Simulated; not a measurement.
# H4Hf2Hg4Ag4, a composed functional: a self-consistent calculation at fixed positions

Program: an electronic-structure code (development build), plane waves with its own PAW datasets. The cell is a stack of two films. It was generated, and needn't be a real material.

## Input

Lengths are in Å, energies in eV and positions fractional. Keys for the starting density, mixing and convergence are left out.

```yaml
crystal:
  lattice:
    - [3.48838, 0.019089, 0.002974]
    - [-0.186284, 3.305423, -0.014496]
    - [0.017227, -0.08325, 18.728459]
  atoms:
    - { symbol: H, position: [0.086874, 0.764617, 0.08349] }
    - { symbol: H, position: [0.55917, 0.2774, 0.214047] }
    - { symbol: H, position: [0.52035, 0.196585, 0.10026] }
    - { symbol: H, position: [0.982797, 0.632993, 0.189038] }
    - { symbol: Hf, position: [0.531944, 0.665032, 0.029795] }
    - { symbol: Hf, position: [0.0332, 0.157507, 0.156004] }
    - { symbol: Hg, position: [0.41863, 0.151944, 0.388499] }
    - { symbol: Hg, position: [0.440462, 0.147914, 0.57178] }
    - { symbol: Hg, position: [0.424074, 0.166235, 0.750761] }
    - { symbol: Hg, position: [0.472058, 0.172088, 0.939339] }
    - { symbol: Ag, position: [0.985379, 0.638053, 0.315527] }
    - { symbol: Ag, position: [0.991472, 0.731108, 0.476381] }
    - { symbol: Ag, position: [0.969217, 0.751902, 0.673631] }
    - { symbol: Ag, position: [0.915448, 0.705789, 0.855908] }
kpoints:
  mp_grid: { grid: [5, 5, 1], shift: [0.0, 0.0, 0.5] }
magnetization:
  spin_polarized: false
scf:
  occupations: { method: gaussian, width: 0.1318 }
  lower_state_search: "off"
hamiltonian:
  pseudopotentials: { kind: paw }
  xc: { exchange: slater, correlation: lda }
basis:
  ecutwfc: 420
```

## Result

- Free energy: -114935.9235 eV per cell, -8209.7088 eV per atom (its zero depends on the PAW datasets)
- Energy extrapolated to zero smearing: -114935.9057 eV per cell
- Valence electrons: 212
- k-points at the start of the run: 13
- Spin: not polarised

Electrons near each atom are the smooth valence density's integral over a sphere (radii in Å: H 0.66, Hf 1.40, Hg 1.40, Ag 1.40). The spheres may overlap, only waves up to 11 Å⁻¹ are summed, and the values aren't ionic charges.

| Atom | Electrons |
|---|---|
| H 1 | 0.73 |
| H 2 | 0.62 |
| H 3 | 0.71 |
| H 4 | 0.78 |
| Hf 5 | 24.46 |
| Hf 6 | 24.23 |
| Hg 7 | 18.73 |
| Hg 8 | 18.57 |
| Hg 9 | 18.65 |
| Hg 10 | 19.13 |
| Ag 11 | 18.08 |
| Ag 12 | 18.09 |
| Ag 13 | 18.12 |
| Ag 14 | 18.04 |

Long-wave Fourier components of the smooth valence density, as its integral over the cell times exp(-iG·r), in electrons:

| h k l | d, Å | Re | Im |
|---|---|---|---|
| 0 0 1 | 18.728 | 4.17 | 5.32 |
| 0 0 2 | 9.364 | 12.8 | 3.67 |
| 0 0 3 | 6.243 | 9.53 | -14.2 |
| 0 0 4 | 4.682 | -9.68 | 6.96 |
| 0 0 5 | 3.746 | -1.94 | 20.1 |
| 1 0 0 | 3.484 | 1.86 | -9.16 |
| 1 0 1 | 3.426 | -21.6 | -9.45 |
| 1 0 -1 | 3.424 | -13.9 | 30.7 |
| 0 1 0 | 3.306 | 15.5 | 5.13 |
| 1 0 2 | 3.267 | -40.8 | -5.35 |
| 1 0 -2 | 3.264 | -33.6 | 8.23 |
| 0 1 -1 | 3.261 | -0.97 | -8.18 |
| 0 1 1 | 3.251 | -15.1 | 5.35 |
| 0 1 -2 | 3.126 | 7.84 | 20.5 |

This state isn't known to be the ground state.
